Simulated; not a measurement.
# Y4Pb8, r2SCAN with spin-orbit coupling: a self-consistent calculation at fixed positions

Program: an electronic-structure code (development build), plane waves with its own PAW datasets. The cell is a known structure type with other elements put in, at an estimated volume. It was generated, and needn't be a real material.

## Input

Lengths are in Å, energies in eV and positions fractional. Keys for the starting density, mixing and convergence are left out.

```yaml
crystal:
  lattice:
    - [6.598564, 0.0, 0.0]
    - [-3.299282, 5.714525, 0.0]
    - [0.0, 0.0, 10.777697]
  atoms:
    - { symbol: "Y", position: [0.3333, 0.6667, 0.058] }
    - { symbol: "Y", position: [0.6666, 0.3333, 0.558] }
    - { symbol: "Y", position: [0.3333, 0.6667, 0.442] }
    - { symbol: "Y", position: [0.6667, 0.3334, 0.942] }
    - { symbol: Pb, position: [0.833, 0.666, 0.25] }
    - { symbol: Pb, position: [0.167, 0.833, 0.75] }
    - { symbol: Pb, position: [0.334, 0.167, 0.25] }
    - { symbol: Pb, position: [0.167, 0.334, 0.75] }
    - { symbol: Pb, position: [0.833, 0.167, 0.25] }
    - { symbol: Pb, position: [0.666, 0.833, 0.75] }
    - { symbol: Pb, position: [0.0, 0.0, 0.0] }
    - { symbol: Pb, position: [0.0, 0.0, 0.5] }
kpoints:
  mp_grid: { grid: [3, 3, 2], shift: [0.0, 0.0, 0.5] }
magnetization:
  noncollinear: true
  spin_orbit: true
scf:
  occupations: { method: fermi_dirac }
hamiltonian:
  pseudopotentials: { kind: paw_fr }
  xc: r2scan
basis:
  ecutwfc: 500
```

## Result

- Free energy: -110521.6270 eV per cell, -9210.1356 eV per atom (its zero depends on the PAW datasets)
- Energy extrapolated to zero smearing: -110521.4401 eV per cell
- Valence electrons: 156
- k-points at the start of the run: 6
- Spin: spinor wavefunctions, with every site's spin moment under 0.01 μB

Electrons near each atom are the smooth valence density's integral over a sphere (radii in Å: Y 1.40, Pb 1.40). The spheres may overlap, only waves up to 11 Å⁻¹ are summed, and the values aren't ionic charges.

| Atom | Electrons |
|---|---|
| Y 1 | 8.61 |
| Y 2 | 8.61 |
| Y 3 | 8.61 |
| Y 4 | 8.61 |
| Pb 5 | 12.05 |
| Pb 6 | 12.05 |
| Pb 7 | 12.05 |
| Pb 8 | 12.05 |
| Pb 9 | 12.05 |
| Pb 10 | 12.05 |
| Pb 11 | 12.05 |
| Pb 12 | 12.05 |

Long-wave Fourier components of the smooth valence density, as its integral over the cell times exp(-iG·r), in electrons:

| h k l | d, Å | Re | Im |
|---|---|---|---|
| 0 1 0 | 5.715 | 17.5 | 0.00 |
| 1 0 0 | 5.715 | 17.5 | 0.00 |
| 1 -1 0 | 5.715 | 17.5 | -0.01 |
| 0 0 2 | 5.389 | -20.5 | 0.00 |
| 1 0 1 | 5.049 | 9.33 | 0.00 |
| 1 0 -1 | 5.049 | -9.32 | 0.00 |
| 0 1 1 | 5.049 | -9.33 | 0.00 |
| 0 1 -1 | 5.049 | 9.32 | 0.00 |
| 1 -1 1 | 5.049 | -9.33 | 0.00 |
| 1 -1 -1 | 5.049 | 9.33 | 0.00 |
| 0 1 2 | 3.921 | -0.21 | 0.00 |
| 0 1 -2 | 3.921 | -0.21 | 0.00 |
| 1 0 2 | 3.921 | -0.21 | 0.00 |
| 1 0 -2 | 3.921 | -0.21 | 0.00 |

A later search on this cell and these settings reached a lower state, so the state above isn't the ground state.
